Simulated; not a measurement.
# CaF4, r2SCAN: a self-consistent calculation at fixed positions

Program: an electronic-structure code (development build), plane waves with its own PAW datasets. The cell is a crystal's, with a point defect. It was generated, and needn't be a real material.

## Input

Lengths are in Å, energies in eV and positions fractional. Keys for the starting density, mixing and convergence are left out.

```yaml
crystal:
  lattice:
    - [-2.903165, 5.299723, 2.778096]
    - [2.797875, -0.069487, 2.811779]
    - [2.690504, 2.524589, 0.037884]
  atoms:
    - { symbol: Ca, position: [0.503235, 0.488419, 0.048536] }
    - { symbol: F, position: [0.114704, 0.377266, 0.214199] }
    - { symbol: F, position: [0.611102, 0.727772, 0.286411] }
    - { symbol: F, position: [0.408435, 0.084042, 0.771538] }
    - { symbol: F, position: [0.862072, 0.613412, 0.752241] }
kpoints:
  mp_grid: { grid: [3, 5, 6], shift: [0.0, 0.0, 0.0] }
magnetization:
  spin_polarized: false
scf:
  occupations: { method: cold, width: 0.1797 }
  lower_state_search: "off"
hamiltonian:
  pseudopotentials: { kind: paw }
  xc: r2scan
basis:
  ecutwfc: 500
```

## Result

- Free energy: -5057.6008 eV per cell, -1011.5202 eV per atom (its zero depends on the PAW datasets)
- Energy extrapolated to zero smearing: -5057.5879 eV per cell
- Valence electrons: 38
- k-points at the start of the run: 46
- Spin: not polarised

Electrons near each atom are the smooth valence density's integral over a sphere (radii in Å: Ca 1.40, F 0.96). The spheres may overlap, only waves up to 11 Å⁻¹ are summed, and the values aren't ionic charges.

| Atom | Electrons |
|---|---|
| Ca 1 | 9.07 |
| F 2 | 6.38 |
| F 3 | 6.73 |
| F 4 | 6.66 |
| F 5 | 6.40 |

Long-wave Fourier components of the smooth valence density, as its integral over the cell times exp(-iG·r), in electrons:

| h k l | d, Å | Re | Im |
|---|---|---|---|
| 1 0 0 | 6.375 | -9.72 | 1.50 |
| 0 1 0 | 3.363 | -10.3 | 2.11 |
| 0 1 1 | 3.283 | -5.04 | 4.26 |
| 1 -1 0 | 3.210 | 7.26 | -1.85 |
| 2 0 0 | 3.187 | 9.10 | -0.66 |
| 1 0 1 | 3.112 | -5.41 | -1.07 |
| 1 1 1 | 3.099 | 0.49 | -3.22 |
| 0 0 1 | 3.044 | 6.28 | -1.46 |
| 1 1 0 | 2.784 | -12.8 | -5.48 |
| 1 -1 -1 | 2.766 | -14.2 | 6.45 |
| 2 0 1 | 2.601 | -14.1 | -1.19 |
| 2 -1 0 | 2.541 | -3.77 | 6.09 |
| 1 0 -1 | 2.486 | -2.48 | -2.24 |
| 2 1 1 | 2.464 | -0.35 | 2.44 |

This state isn't known to be the ground state.
